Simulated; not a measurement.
# NaCl, r2SCAN: a self-consistent calculation at fixed positions

Program: an electronic-structure code (development build), plane waves with its own PAW datasets. The cell matches entry 9006379 of the Crystallography Open Database, at 0.987 times its volume per atom.

## Input

Lengths are in Å, energies in eV and positions fractional. Keys for the starting density, mixing and convergence are left out.

```yaml
crystal:
  lattice:
    - [0.0, 2.83759329, 2.83759329]
    - [2.83759329, 0.0, 2.83759329]
    - [2.83759329, 2.83759329, 0.0]
  atoms:
    - { symbol: Na, position: [0.0, 0.0, 0.0] }
    - { symbol: Cl, position: [0.5, 0.5, 0.5] }
kpoints:
  mp_grid: { grid: [6, 6, 6], shift: [0.0, 0.0, 0.0] }
magnetization:
  spin_polarized: false
scf:
  occupations: { method: fermi_dirac }
  lower_state_search: "off"
hamiltonian:
  pseudopotentials: { kind: paw }
  xc: r2scan
basis:
  ecutwfc: 500
```

## Result

- Free energy: -2576.3229 eV per cell, -1288.1614 eV per atom (its zero depends on the PAW datasets)
- Energy extrapolated to zero smearing: -2576.3229 eV per cell
- Valence electrons: 16
- k-points at the start of the run: 16
- Spin: not polarised

Electrons near each atom are the smooth valence density's integral over a sphere (radii in Å: Na 1.40, Cl 1.28). The spheres may overlap, only waves up to 11 Å⁻¹ are summed, and the values aren't ionic charges.

| Atom | Electrons |
|---|---|
| Na 1 | 8.23 |
| Cl 2 | 6.25 |

Long-wave Fourier components of the smooth valence density, as its integral over the cell times exp(-iG·r), in electrons:

| h k l | d, Å | Re | Im |
|---|---|---|---|
| 0 1 0 | 3.277 | 2.88 | 0.00 |
| 1 0 0 | 3.277 | 2.88 | 0.00 |
| 1 1 1 | 3.277 | 2.88 | 0.00 |
| 0 0 1 | 3.277 | 2.88 | 0.00 |
| 0 1 1 | 2.838 | 9.77 | 0.00 |
| 1 0 1 | 2.838 | 9.77 | 0.00 |
| 1 1 0 | 2.838 | 9.77 | 0.00 |
| 1 2 1 | 2.006 | 6.73 | 0.00 |
| 2 1 1 | 2.006 | 6.73 | 0.00 |
| 0 1 -1 | 2.006 | 6.73 | 0.00 |
| 1 0 -1 | 2.006 | 6.73 | 0.00 |
| 1 1 2 | 2.006 | 6.73 | 0.00 |
| 1 -1 0 | 2.006 | 6.73 | 0.00 |
| 0 1 2 | 1.711 | 4.02 | 0.00 |

This state isn't known to be the ground state.
